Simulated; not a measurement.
# KYb2NiO5, PBE: a self-consistent calculation at fixed positions

Program: an electronic-structure code (development build), plane waves with its own PAW datasets. The cell is a known structure type with other elements put in, then strained and with its atoms displaced. It was generated, and needn't be a real material.

## Input

Lengths are in Å, energies in eV and positions fractional. Keys for the starting density, mixing and convergence are left out.

```yaml
crystal:
  lattice:
    - [-0.009045, 5.651831, -0.000668]
    - [3.687818, -0.005935, 0.009311]
    - [1.825662, 2.823594, -5.444806]
  atoms:
    - { symbol: K, position: [0.439969, 0.481073, 0.999416] }
    - { symbol: Yb, position: [0.195011, 0.729193, 0.618025] }
    - { symbol: Yb, position: [0.826105, 0.29774, 0.389468] }
    - { symbol: Ni, position: [0.995431, 0.969172, 0.97913] }
    - { symbol: O, position: [0.417796, 0.150164, 0.740495] }
    - { symbol: O, position: [0.970059, 0.162354, 0.682011] }
    - { symbol: O, position: [0.68473, 0.870838, 0.273674] }
    - { symbol: O, position: [0.089204, 0.842303, 0.265338] }
    - { symbol: O, position: [0.048331, 0.482202, 0.009417] }
kpoints:
  mp_grid: { grid: [4, 5, 4], shift: [0.0, 0.0, 0.5] }
magnetization:
  spin_polarized: false
scf:
  occupations: { method: fermi_dirac }
  lower_state_search: "off"
hamiltonian:
  pseudopotentials: { kind: paw }
  xc: pbe
basis:
  ecutwfc: 420
```

## Result

- Free energy: -37808.1496 eV per cell, -4200.9055 eV per atom (its zero depends on the PAW datasets)
- Energy extrapolated to zero smearing: -37807.9260 eV per cell
- Valence electrons: 105
- k-points at the start of the run: 40
- Spin: not polarised

Electrons near each atom are the smooth valence density's integral over a sphere (radii in Å: K 1.40, Yb 1.40, Ni 1.38, O 0.95). The spheres may overlap, only waves up to 11 Å⁻¹ are summed, and the values aren't ionic charges.

| Atom | Electrons |
|---|---|
| K 1 | 8.12 |
| Yb 2 | 22.33 |
| Yb 3 | 22.40 |
| Ni 4 | 18.77 |
| O 5 | 5.60 |
| O 6 | 5.75 |
| O 7 | 5.67 |
| O 8 | 5.65 |
| O 9 | 5.85 |

Long-wave Fourier components of the smooth valence density, as its integral over the cell times exp(-iG·r), in electrons:

| h k l | d, Å | Re | Im |
|---|---|---|---|
| 0 0 1 | 5.449 | -6.40 | 2.16 |
| 1 0 1 | 5.018 | 28.3 | -6.26 |
| 1 0 0 | 5.017 | 33.9 | -4.47 |
| 0 1 0 | 3.499 | 7.48 | 1.66 |
| 0 1 1 | 3.488 | -0.60 | 5.76 |
| 1 -1 0 | 3.093 | -15.5 | -0.27 |
| 1 1 1 | 3.084 | -16.0 | 13.8 |
| 1 0 2 | 3.056 | -17.3 | 0.74 |
| 1 0 -1 | 3.056 | -22.0 | -1.77 |
| 2 0 1 | 2.826 | 37.0 | 5.12 |
| 0 0 2 | 2.724 | 10.2 | 0.98 |
| 1 -1 1 | 2.695 | 39.3 | 0.19 |
| 1 1 0 | 2.689 | 35.7 | 3.87 |
| 1 -1 -1 | 2.685 | 30.2 | -1.10 |

This state isn't known to be the ground state.
